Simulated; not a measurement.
# Hf4Li8F24, r2SCAN: a self-consistent calculation at fixed positions

Program: an electronic-structure code (development build), plane waves with its own PAW datasets. The cell is a slab in vacuum. It was generated, and needn't be a real material.

## Input

Lengths are in Å, energies in eV and positions fractional. Keys for the starting density, mixing and convergence are left out.

```yaml
crystal:
  lattice:
    - [4.870762, 0.0, 0.0]
    - [-2.544481, -4.241469, 0.0]
    - [0.0, 0.0, 29.337259]
  atoms:
    - { symbol: Hf, position: [0.942453, 0.951167, 0.132524] }
    - { symbol: Hf, position: [0.892205, 0.856668, 0.284969] }
    - { symbol: Hf, position: [0.843289, 0.802074, 0.438787] }
    - { symbol: Hf, position: [0.790609, 0.737918, 0.589205] }
    - { symbol: Li, position: [0.316148, 0.624137, 0.058233] }
    - { symbol: Li, position: [0.265606, 0.580616, 0.208547] }
    - { symbol: Li, position: [0.214694, 0.500006, 0.360926] }
    - { symbol: Li, position: [0.145735, 0.428756, 0.516045] }
    - { symbol: Li, position: [0.671471, 0.325853, 0.059402] }
    - { symbol: Li, position: [0.59218, 0.251167, 0.208755] }
    - { symbol: Li, position: [0.556849, 0.180051, 0.36524] }
    - { symbol: Li, position: [0.494616, 0.078304, 0.512665] }
    - { symbol: F, position: [0.991378, 0.64798, 0.022701] }
    - { symbol: F, position: [0.954449, 0.602329, 0.170302] }
    - { symbol: F, position: [0.891157, 0.538513, 0.325572] }
    - { symbol: F, position: [0.82689, 0.453434, 0.475611] }
    - { symbol: F, position: [0.672774, 0.983819, 0.019626] }
    - { symbol: F, position: [0.622588, 0.936788, 0.167587] }
    - { symbol: F, position: [0.559717, 0.859169, 0.321517] }
    - { symbol: F, position: [0.521473, 0.795156, 0.475245] }
    - { symbol: F, position: [0.336051, 0.329141, 0.017759] }
    - { symbol: F, position: [0.272618, 0.255194, 0.170389] }
    - { symbol: F, position: [0.186221, 0.167244, 0.325353] }
    - { symbol: F, position: [0.17135, 0.12833, 0.475166] }
    - { symbol: F, position: [0.659, 0.650439, 0.092559] }
    - { symbol: F, position: [0.568294, 0.568159, 0.245222] }
    - { symbol: F, position: [0.51204, 0.469242, 0.397695] }
    - { symbol: F, position: [0.46834, 0.426673, 0.551035] }
    - { symbol: F, position: [0.291379, 0.951788, 0.089101] }
    - { symbol: F, position: [0.213218, 0.886412, 0.244784] }
    - { symbol: F, position: [0.185114, 0.82184, 0.397671] }
    - { symbol: F, position: [0.153216, 0.765638, 0.551217] }
    - { symbol: F, position: [0.966147, 0.291917, 0.093161] }
    - { symbol: F, position: [0.913441, 0.22614, 0.244018] }
    - { symbol: F, position: [0.867847, 0.138778, 0.399803] }
    - { symbol: F, position: [0.793607, 0.084268, 0.554736] }
kpoints:
  mp_grid: { grid: [4, 4, 1], shift: [0.5, 0.0, 0.0] }
magnetization:
  spin_polarized: false
scf:
  occupations: { method: fermi_dirac }
  lower_state_search: "off"
hamiltonian:
  pseudopotentials: { kind: paw }
  xc: r2scan
basis:
  ecutwfc: 500
```

## Result

- Free energy: -84051.4240 eV per cell, -2334.7618 eV per atom (its zero depends on the PAW datasets)
- Energy extrapolated to zero smearing: -84051.2067 eV per cell
- Valence electrons: 296
- k-points at the start of the run: 8
- Spin: not polarised

Electrons near each atom are the smooth valence density's integral over a sphere (radii in Å: Hf 1.40, Li 1.40, F 0.96). The spheres may overlap, only waves up to 11 Å⁻¹ are summed, and the values aren't ionic charges.

| Atom | Electrons |
|---|---|
| Hf 1 | 25.05 |
| Hf 2 | 24.98 |
| Hf 3 | 24.81 |
| Hf 4 | 24.06 |
| Li 5 | 4.03 |
| Li 6 | 3.89 |
| Li 7 | 3.86 |
| Li 8 | 3.72 |
| Li 9 | 4.07 |
| Li 10 | 3.66 |
| Li 11 | 3.81 |
| Li 12 | 3.91 |
| F 13 | 6.49 |
| F 14 | 6.79 |
| F 15 | 6.81 |
| F 16 | 6.80 |
| F 17 | 6.45 |
| F 18 | 6.87 |
| F 19 | 6.82 |
| F 20 | 6.86 |
| F 21 | 6.47 |
| F 22 | 6.86 |
| F 23 | 6.86 |
| F 24 | 6.84 |
| F 25 | 6.88 |
| F 26 | 6.86 |
| F 27 | 6.82 |
| F 28 | 6.82 |
| F 29 | 6.76 |
| F 30 | 6.84 |
| F 31 | 6.80 |
| F 32 | 6.78 |
| F 33 | 6.81 |
| F 34 | 6.77 |
| F 35 | 6.81 |
| F 36 | 6.79 |

Long-wave Fourier components of the smooth valence density, as its integral over the cell times exp(-iG·r), in electrons:

| h k l | d, Å | Re | Im |
|---|---|---|---|
| 0 0 1 | 29.337 | -54.1 | -133 |
| 0 0 2 | 14.669 | 34.7 | -34.6 |
| 0 0 3 | 9.779 | -23.0 | -10.2 |
| 0 0 4 | 7.334 | -4.79 | -32.4 |
| 0 0 5 | 5.867 | 2.22 | -3.71 |
| 0 0 6 | 4.889 | -28.4 | 26.5 |
| 1 -1 0 | 4.271 | 74.9 | -12.4 |
| 0 1 0 | 4.242 | 34.3 | 58.6 |
| 1 -1 1 | 4.226 | -26.6 | -18.8 |
| 1 -1 -1 | 4.226 | -23.9 | 41.3 |
| 0 1 1 | 4.198 | 18.5 | -59.0 |
| 0 1 -1 | 4.198 | -12.9 | -2.95 |
| 0 0 7 | 4.191 | 64.8 | -14.9 |
| 1 0 0 | 4.177 | 48.8 | 53.5 |

This state isn't known to be the ground state.
